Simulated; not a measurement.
# PdCl2, PBE with spin-orbit coupling: a self-consistent calculation at fixed positions

Program: an electronic-structure code (development build), plane waves with its own PAW datasets. The cell is a known structure type with other elements put in, at an estimated volume. It was generated, and needn't be a real material.

## Input

Lengths are in Å, energies in eV and positions fractional. Keys for the starting density, mixing and convergence are left out.

```yaml
crystal:
  lattice:
    - [3.57988493, 0.0, 0.0]
    - [-1.78994247, 3.10027367, 0.0]
    - [0.0, -2.06684548, 5.83848666]
  atoms:
    - { symbol: Pd, position: [0.0, 0.0, 0.0], spin: 1, spin_axis: [1.0, 0.0, 0.0] }
    - { symbol: Cl, position: [0.25, 0.5, 0.75] }
    - { symbol: Cl, position: [0.75, 0.5, 0.25] }
kpoints:
  mp_grid: { grid: [6, 6, 3], shift: [0.0, 0.5, 0.5] }
magnetization:
  noncollinear: true
  spin_orbit: true
scf:
  occupations: { method: gaussian, width: 0.011 }
hamiltonian:
  pseudopotentials: { kind: paw_fr }
  xc: pbe
basis:
  ecutwfc: 420
```

## Result

- Free energy: -9134.8051 eV per cell, -3044.9350 eV per atom (its zero depends on the PAW datasets)
- Energy extrapolated to zero smearing: -9134.8051 eV per cell
- Valence electrons: 32
- k-points at the start of the run: 33
- Spin: spinor wavefunctions
- Total spin moment of the cell: about (2.0, 0.0, 0.0) μB

Electrons near each atom are the smooth valence density's integral over a sphere (radii in Å: Pd 1.40, Cl 1.28). The spheres may overlap, only waves up to 11 Å⁻¹ are summed, and the values aren't ionic charges. The spin moments are the program's own, under a smooth weight round each atom that overlaps its neighbours', so an atom can show some of a neighbour's spin and they needn't add up to the total.

| Atom | Electrons | Spin moment (x, y, z), μB |
|---|---|---|
| Pd 1 | 17.05 | 1.06, 0.00, 0.00 |
| Cl 2 | 6.19 | 0.33, 0.00, 0.00 |
| Cl 3 | 6.19 | 0.33, 0.00, 0.00 |

Long-wave Fourier components of the smooth valence density, as its integral over the cell times exp(-iG·r), in electrons:

| h k l | d, Å | Re | Im |
|---|---|---|---|
| 0 0 1 | 5.838 | 15.7 | 0.00 |
| 0 1 -1 | 3.053 | 11.7 | 0.00 |
| 1 -1 0 | 3.053 | 11.7 | 0.00 |
| 1 0 0 | 3.053 | 11.7 | 0.00 |
| 0 1 0 | 2.923 | 4.65 | 0.00 |
| 1 0 -1 | 2.922 | 4.65 | 0.00 |
| 1 -1 1 | 2.922 | 4.65 | 0.00 |
| 0 0 2 | 2.919 | 4.69 | 0.00 |
| 1 -1 -1 | 2.530 | 15.1 | 0.00 |
| 1 0 1 | 2.530 | 15.1 | 0.00 |
| 0 1 -2 | 2.530 | 15.1 | 0.00 |
| 0 1 1 | 2.322 | 9.01 | 0.00 |
| 1 0 -2 | 2.322 | 9.01 | 0.00 |
| 1 -1 2 | 2.322 | 9.01 | 0.00 |

This state isn't known to be the ground state.
